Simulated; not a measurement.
# NaBi, PBE: a self-consistent calculation at fixed positions

Program: an electronic-structure code (development build), plane waves with its own PAW datasets. The cell is a known structure type with other elements put in, at an estimated volume. It was generated, and needn't be a real material.

## Input

Lengths are in Å, energies in eV and positions fractional. Keys for the starting density, mixing and convergence are left out.

```yaml
crystal:
  lattice:
    - [0.0, 3.077421, 3.077421]
    - [3.077421, 0.0, 3.077421]
    - [3.077421, 3.077421, 0.0]
  atoms:
    - { symbol: Na, position: [0.0, 0.0, 0.0] }
    - { symbol: Bi, position: [0.5, 0.5, 0.5] }
kpoints:
  mp_grid: { grid: [5, 5, 5], shift: [0.0, 0.0, 0.0] }
magnetization:
  spin_polarized: false
scf:
  occupations: { method: gaussian, width: 0.0829 }
  lower_state_search: "off"
hamiltonian:
  pseudopotentials: { kind: paw }
  xc: pbe
basis:
  ecutwfc: 420
```

## Result

- Free energy: -13882.5758 eV per cell, -6941.2879 eV per atom (its zero depends on the PAW datasets)
- Energy extrapolated to zero smearing: -13882.5682 eV per cell
- Valence electrons: 24
- k-points at the start of the run: 10
- Spin: not polarised

Electrons near each atom are the smooth valence density's integral over a sphere (radii in Å: Na 1.40, Bi 1.40). The spheres may overlap, only waves up to 11 Å⁻¹ are summed, and the values aren't ionic charges.

| Atom | Electrons |
|---|---|
| Na 1 | 8.40 |
| Bi 2 | 12.79 |

Long-wave Fourier components of the smooth valence density, as its integral over the cell times exp(-iG·r), in electrons:

| h k l | d, Å | Re | Im |
|---|---|---|---|
| 0 0 1 | 3.554 | -2.18 | 0.00 |
| 0 1 0 | 3.554 | -2.18 | 0.00 |
| 1 0 0 | 3.554 | -2.18 | 0.00 |
| 1 1 1 | 3.554 | -2.18 | 0.00 |
| 0 1 1 | 3.077 | 14.7 | 0.00 |
| 1 0 1 | 3.077 | 14.7 | 0.00 |
| 1 1 0 | 3.077 | 14.7 | 0.00 |
| 0 1 -1 | 2.176 | 10.7 | 0.00 |
| 1 0 -1 | 2.176 | 10.7 | 0.00 |
| 1 1 2 | 2.176 | 10.7 | 0.00 |
| 1 2 1 | 2.176 | 10.7 | 0.00 |
| 1 -1 0 | 2.176 | 10.7 | 0.00 |
| 2 1 1 | 2.176 | 10.7 | 0.00 |
| 0 1 2 | 1.856 | 1.25 | 0.00 |

This state isn't known to be the ground state.
